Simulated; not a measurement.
# NH2, HSE06: a self-consistent calculation at fixed positions

Program: an electronic-structure code (development build), plane waves with its own PAW datasets. The system is an isolated atom, molecule or cluster in a periodic box.

## Input

Lengths are in Å, energies in eV and positions fractional. Keys for the starting density, mixing and convergence are left out.

```yaml
crystal:
  lattice:
    - [10.359237, 0.0, 0.0]
    - [0.0, 9.51697, 0.0]
    - [0.0, 0.0, 11.299553]
  atoms:
    - { symbol: "N", position: [0.467112894, 0.510732101, 0.501940982], spin: 1.0 }
    - { symbol: H, position: [0.532339277, 0.498716264, 0.568589634] }
    - { symbol: H, position: [0.532887106, 0.489267899, 0.431410366] }
kpoints:
  mp_grid: { grid: [1, 1, 1], shift: [0, 0, 0] }
magnetization:
  spin_polarized: true
scf:
  occupations: { method: fermi_dirac }
hamiltonian:
  pseudopotentials: { kind: paw }
  xc: hse06
basis:
  ecutwfc: 420
```

## Result

- Free energy: -414.0987 eV per cell, -138.0329 eV per atom (its zero depends on the PAW datasets)
- Valence electrons: 7
- k-points at the start of the run: 1
- Spin: collinear
- Total spin moment of the cell: about 1.0 μB

Electrons near each atom are the smooth valence density's integral over a sphere (radii in Å: N 1.02, H 0.66). The spheres may overlap, only waves up to 11 Å⁻¹ are summed, and the values aren't ionic charges. The spin moments are the program's own, from other spheres that don't overlap.

| Atom | Electrons | Spin moment, μB |
|---|---|---|
| N 1 | 4.92 | 0.24 |
| H 2 | 0.98 | -0.01 |
| H 3 | 0.89 | -0.01 |

Long-wave Fourier components of the smooth valence density, as its integral over the cell times exp(-iG·r), in electrons:

| h k l | d, Å | Re | Im |
|---|---|---|---|
| 0 0 1 | 11.300 | -6.64 | 0.06 |
| 1 0 0 | 10.359 | -6.56 | -0.80 |
| 0 1 0 | 9.517 | -6.67 | 0.30 |
| 1 0 1 | 7.636 | 6.23 | 0.74 |
| 1 0 -1 | 7.636 | 6.21 | 0.85 |
| 0 1 1 | 7.279 | 6.31 | -0.35 |
| 0 1 -1 | 7.279 | 6.35 | -0.24 |
| 1 1 0 | 7.008 | 6.35 | 0.48 |
| 1 -1 0 | 7.008 | 6.16 | 1.04 |
| 1 1 1 | 5.956 | -6.02 | -0.42 |
| 1 1 -1 | 5.956 | -6.04 | -0.53 |
| 1 -1 1 | 5.956 | -5.88 | -0.97 |
| 1 -1 -1 | 5.956 | -5.81 | -1.08 |
| 0 0 2 | 5.650 | 5.67 | -0.11 |

This state isn't known to be the ground state.
